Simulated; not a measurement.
# F6Cr2K2, ωPBEh: a self-consistent calculation at fixed positions

Program: an electronic-structure code (development build), plane waves with its own PAW datasets. The cell matches entry 4124106 of the Crystallography Open Database, at 1.022 times its volume per atom.

## Input

Lengths are in Å, energies in eV and positions fractional. Keys for the starting density, mixing and convergence are left out.

```yaml
crystal:
  lattice:
    - [-0.377827, 5.864808, 0.0]
    - [2.745163, 2.932404, 4.318441]
    - [2.745163, 2.932404, -4.318441]
  atoms:
    - { symbol: F, position: [0.963, 0.239, 0.239] }
    - { symbol: F, position: [0.037, 0.761, 0.761] }
    - { symbol: F, position: [0.5, 0.2305, 0.7695] }
    - { symbol: F, position: [0.5, 0.7695, 0.2305] }
    - { symbol: F, position: [0.442, 0.278, 0.278] }
    - { symbol: F, position: [0.558, 0.722, 0.722] }
    - { symbol: Cr, position: [0.5, 0.5, 0.5] }
    - { symbol: K, position: [0.0, 0.2516, 0.7484] }
    - { symbol: K, position: [0.0, 0.7484, 0.2516] }
    - { symbol: Cr, position: [0.5, 0.0, 0.0] }
kpoints:
  mp_grid: { grid: [3, 2, 2], shift: [0, 0, 0] }
magnetization:
  spin_polarized: false
scf:
  occupations: { method: fermi_dirac }
hamiltonian:
  pseudopotentials: { kind: paw }
  xc: wpbeh
total_charge: 1
basis:
  ecutwfc: 420
```

## Result

The hybrid ran on the mesh above. Its free energy and density were then corrected to a 4×4×4 mesh, by adding the change that a PBE run showed between the two meshes.

- Free energy: -14695.7444 eV per cell, -1469.5744 eV per atom (its zero depends on the PAW datasets)
- Valence electrons: 87
- k-points at the start of the run: 6
- Spin: not polarised

Electrons near each atom are the smooth valence density's integral over a sphere (radii in Å: F 0.96, Cr 1.40, K 1.40). The spheres may overlap, only waves up to 11 Å⁻¹ are summed, and the values aren't ionic charges.

| Atom | Electrons |
|---|---|
| F 1 | 6.71 |
| F 2 | 6.71 |
| F 3 | 6.71 |
| F 4 | 6.71 |
| F 5 | 6.74 |
| F 6 | 6.74 |
| Cr 7 | 13.06 |
| K 8 | 7.80 |
| K 9 | 7.80 |
| Cr 10 | 13.11 |

Long-wave Fourier components of the smooth valence density, as its integral over the cell times exp(-iG·r), in electrons:

| h k l | d, Å | Re | Im |
|---|---|---|---|
| 1 0 1 | 4.852 | -0.30 | 0.00 |
| 1 1 0 | 4.852 | -0.30 | 0.00 |
| 0 0 1 | 4.847 | 0.07 | 0.00 |
| 0 1 0 | 4.847 | 0.07 | 0.00 |
| 0 1 -1 | 4.318 | 21.8 | 0.00 |
| 1 0 0 | 4.284 | -21.0 | 0.00 |
| 1 1 1 | 4.017 | -20.3 | 0.00 |
| 1 1 -1 | 3.041 | -17.5 | 0.00 |
| 1 -1 1 | 3.041 | -17.5 | 0.00 |
| 1 0 2 | 2.941 | -16.7 | 0.00 |
| 1 2 0 | 2.941 | -16.7 | 0.00 |
| 2 1 1 | 2.932 | 19.9 | 0.00 |
| 0 1 1 | 2.928 | 17.9 | 0.00 |
| 1 2 -1 | 2.584 | 4.87 | 0.00 |

This state isn't known to be the ground state.
